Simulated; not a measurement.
# Co2Li2Na4, PBE: a self-consistent calculation at fixed positions

Program: an electronic-structure code (development build), plane waves with its own PAW datasets. The cell is a known structure type with other elements put in, then strained and with its atoms displaced. It was generated, and needn't be a real material.

## Input

Lengths are in Å, energies in eV and positions fractional. Keys for the starting density, mixing and convergence are left out.

```yaml
crystal:
  lattice:
    - [3.901703, -0.030878, 0.014157]
    - [-0.030878, 3.921496, -0.008448]
    - [0.022222, -0.013261, 6.115585]
  atoms:
    - { symbol: Co, position: [0.76278, 0.764914, 0.773707], spin: 3, spin_axis: [0.00363, -0.00217, 0.99999] }
    - { symbol: Co, position: [0.240339, 0.209907, 0.23436], spin: -3, spin_axis: [0.00363, -0.00217, 0.99999] }
    - { symbol: Li, position: [0.27638, 0.727112, 0.001201] }
    - { symbol: Li, position: [0.723059, 0.264599, 0.994992] }
    - { symbol: Na, position: [0.214254, 0.231978, 0.785893] }
    - { symbol: Na, position: [0.741911, 0.735185, 0.217842] }
    - { symbol: Na, position: [0.740987, 0.268817, 0.515446] }
    - { symbol: Na, position: [0.238095, 0.775365, 0.496539] }
kpoints:
  mp_grid: { grid: [5, 5, 3], shift: [0.0, 0.5, 0.5] }
magnetization:
  noncollinear: true
  spin_orbit: false
scf:
  occupations: { method: fermi_dirac }
hamiltonian:
  pseudopotentials: { kind: paw }
  xc: pbe
basis:
  ecutwfc: 420
```

## Result

- Free energy: -16597.2109 eV per cell, -2074.6514 eV per atom (its zero depends on the PAW datasets)
- Energy extrapolated to zero smearing: -16597.1061 eV per cell
- Valence electrons: 76
- k-points at the start of the run: 38
- Spin: spinor wavefunctions
- Total spin moment of the cell: about (0.0, 0.0, -0.1) μB

Electrons near each atom are the smooth valence density's integral over a sphere (radii in Å: Co 1.39, Li 1.40, Na 1.40). The spheres may overlap, only waves up to 11 Å⁻¹ are summed, and the values aren't ionic charges. The spin moments are the program's own, under a smooth weight round each atom that overlaps its neighbours', so an atom can show some of a neighbour's spin and they needn't add up to the total.

| Atom | Electrons | Spin moment (x, y, z), μB |
|---|---|---|
| Co 1 | 16.69 | 0.00, 0.00, 0.69 |
| Co 2 | 16.65 | 0.00, 0.00, -0.80 |
| Li 3 | 3.41 | 0.00, 0.00, 0.00 |
| Li 4 | 3.41 | 0.00, 0.00, 0.01 |
| Na 5 | 8.82 | 0.00, 0.00, -0.01 |
| Na 6 | 8.80 | 0.00, 0.00, 0.02 |
| Na 7 | 8.88 | 0.00, 0.00, 0.01 |
| Na 8 | 8.88 | 0.00, 0.00, -0.01 |

Long-wave Fourier components of the smooth valence density, as its integral over the cell times exp(-iG·r), in electrons:

| h k l | d, Å | Re | Im |
|---|---|---|---|
| 0 0 1 | 6.115 | -3.69 | 0.54 |
| 0 1 0 | 3.921 | 4.80 | 0.36 |
| 1 0 0 | 3.901 | 2.64 | 0.17 |
| 0 1 -1 | 3.307 | 11.4 | 1.34 |
| 1 0 1 | 3.300 | -14.2 | 2.60 |
| 0 1 1 | 3.295 | -11.8 | -0.24 |
| 1 0 -1 | 3.278 | 13.5 | -1.47 |
| 0 0 2 | 3.058 | -19.9 | 0.64 |
| 1 -1 0 | 2.788 | 20.8 | -4.21 |
| 1 1 0 | 2.744 | -19.4 | -5.43 |
| 1 -1 1 | 2.544 | 11.0 | 2.04 |
| 1 -1 -1 | 2.529 | 17.2 | 2.87 |
| 1 1 1 | 2.506 | -18.3 | 0.80 |
| 1 1 -1 | 2.502 | -9.69 | -0.20 |

A later search on this cell and these settings reached a state 1.5 meV per atom lower, so the state above isn't the ground state.
